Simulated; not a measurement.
# B2YIr3, r2SCAN: a self-consistent calculation at fixed positions

Program: an electronic-structure code (development build), plane waves with its own PAW datasets. The cell is strained, with displaced atoms. It was generated, and needn't be a real material.

## Input

Lengths are in Å, energies in eV and positions fractional. Keys for the starting density, mixing and convergence are left out.

```yaml
crystal:
  lattice:
    - [2.713143, 4.701841, 0.008747]
    - [2.674689, -4.679615, -0.027851]
    - [0.031282, -0.011984, -3.128049]
  atoms:
    - { symbol: B, position: [0.331532, 0.66559, 0.027759] }
    - { symbol: B, position: [0.683347, 0.328303, 0.008708] }
    - { symbol: "Y", position: [0.989807, 0.995796, 0.966222] }
    - { symbol: Ir, position: [0.497151, 0.008451, 0.455216] }
    - { symbol: Ir, position: [0.019605, 0.528138, 0.5117] }
    - { symbol: Ir, position: [0.496549, 0.510128, 0.491823] }
kpoints:
  mp_grid: { grid: [4, 4, 6], shift: [0.0, 0.5, 0.0] }
magnetization:
  spin_polarized: false
scf:
  occupations: { method: fermi_dirac }
  lower_state_search: "off"
hamiltonian:
  pseudopotentials: { kind: paw }
  xc: r2scan
basis:
  ecutwfc: 500
```

## Result

- Free energy: -40023.1094 eV per cell, -6670.5182 eV per atom (its zero depends on the PAW datasets)
- Energy extrapolated to zero smearing: -40023.0728 eV per cell
- Valence electrons: 68
- k-points at the start of the run: 48
- Spin: not polarised

Electrons near each atom are the smooth valence density's integral over a sphere (radii in Å: B 1.15, Y 1.40, Ir 1.40). The spheres may overlap, only waves up to 11 Å⁻¹ are summed, and the values aren't ionic charges.

| Atom | Electrons |
|---|---|
| B 1 | 3.38 |
| B 2 | 3.16 |
| Y 3 | 8.93 |
| Ir 4 | 16.51 |
| Ir 5 | 16.50 |
| Ir 6 | 16.38 |

Long-wave Fourier components of the smooth valence density, as the integral over the cell of the density times exp(-iG·r), in electrons:

| h k l | d, Å | Re | Im |
|---|---|---|---|
| 1 -1 0 | 4.691 | -8.15 | -0.07 |
| 1 0 0 | 4.689 | -7.79 | -1.62 |
| 0 1 0 | 4.655 | -7.62 | 2.69 |
| 0 0 1 | 3.128 | -22.4 | -1.89 |
| 2 -1 0 | 2.714 | -2.31 | 0.64 |
| 1 -2 0 | 2.695 | -2.38 | -0.62 |
| 1 1 0 | 2.694 | -1.96 | 2.99 |
| 0 1 1 | 2.615 | 11.9 | -3.06 |
| 1 -1 -1 | 2.612 | 11.3 | -1.86 |
| 1 0 1 | 2.612 | 11.4 | 6.28 |
| 1 -1 1 | 2.593 | 11.2 | 2.93 |
| 1 0 -1 | 2.592 | 11.6 | -2.83 |
| 0 1 -1 | 2.578 | 11.9 | 0.00 |
| 2 -2 0 | 2.345 | 25.0 | 3.45 |

This state isn't known to be the ground state.
